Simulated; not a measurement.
# MnCo, revPBE: a self-consistent calculation at fixed positions

Program: an electronic-structure code (development build), plane waves with its own PAW datasets. The cell is a known structure type with other elements put in, at an estimated volume, with no exact symmetry. It was generated, and needn't be a real material.

## Input

Lengths are in Å, energies in eV and positions fractional. Keys for the starting density, mixing and convergence are left out.

```yaml
crystal:
  lattice:
    - [2.51740028, -0.10112245, -0.0718661]
    - [-1.19312403, 2.40289452, 0.02495437]
    - [0.02256837, -0.13471729, 4.14629017]
  atoms:
    - { symbol: Mn, position: [0.354423033, 0.679686512, 0.243858392], spin: 4.2, spin_axis: [0.0, 0.0, 1.0] }
    - { symbol: Co, position: [0.668984535, 0.307983551, 0.772558752], spin: 2.8, spin_axis: [0.86603, 0.0, -0.5] }
kpoints:
  mp_grid: { grid: [8, 8, 4], shift: [0.5, 0.0, 0.5] }
magnetization:
  noncollinear: true
  spin_orbit: false
scf:
  occupations: { method: gaussian, width: 0.2978 }
hamiltonian:
  pseudopotentials: { kind: paw }
  xc: revpbe
basis:
  ecutwfc: 420
```

## Result

The moments were held by a constraint that the input above leaves out: spin_locking {"lock_directions": true}.

- Free energy: -9031.3376 eV per cell, -4515.6688 eV per atom (its zero depends on the PAW datasets)
- Energy extrapolated to zero smearing: -9031.2648 eV per cell
- Valence electrons: 32
- k-points at the start of the run: 128
- Spin: spinor wavefunctions
- Total spin moment of the cell: about (0.9, 0.0, 0.5) μB

Electrons near each atom are the smooth valence density's integral over a sphere (radii in Å: Mn 1.40, Co 1.39). The spheres may overlap, only waves up to 11 Å⁻¹ are summed, and the values aren't ionic charges. The spin moments are the program's own, under a smooth weight round each atom that overlaps its neighbours', so an atom can show some of a neighbour's spin and they needn't add up to the total.

| Atom | Electrons | Spin moment (x, y, z), μB |
|---|---|---|
| Mn 1 | 14.74 | -0.01, 0.00, 1.02 |
| Co 2 | 16.81 | 0.95, 0.00, -0.54 |

Long-wave Fourier components of the smooth valence density, as its integral over the cell times exp(-iG·r), in electrons:

| h k l | d, Å | Re | Im |
|---|---|---|---|
| 0 0 1 | 4.145 | 2.51 | 2.01 |
| 0 1 0 | 2.352 | -7.56 | -2.29 |
| 1 -1 0 | 2.233 | -10.4 | -0.63 |
| 1 0 0 | 2.209 | -10.0 | 2.54 |
| 0 1 -1 | 2.079 | -16.7 | -0.86 |
| 0 0 2 | 2.072 | -17.1 | 2.15 |
| 0 1 1 | 2.013 | 15.0 | -1.18 |
| 1 0 -1 | 1.980 | 13.1 | 1.02 |
| 1 -1 -1 | 1.968 | -14.6 | 1.88 |
| 1 -1 1 | 1.964 | 12.6 | -3.40 |
| 1 0 1 | 1.920 | -14.4 | 0.82 |
| 0 1 -2 | 1.584 | 2.62 | 2.26 |
| 1 0 -2 | 1.540 | 8.82 | -1.11 |
| 0 1 2 | 1.527 | 7.02 | 1.12 |
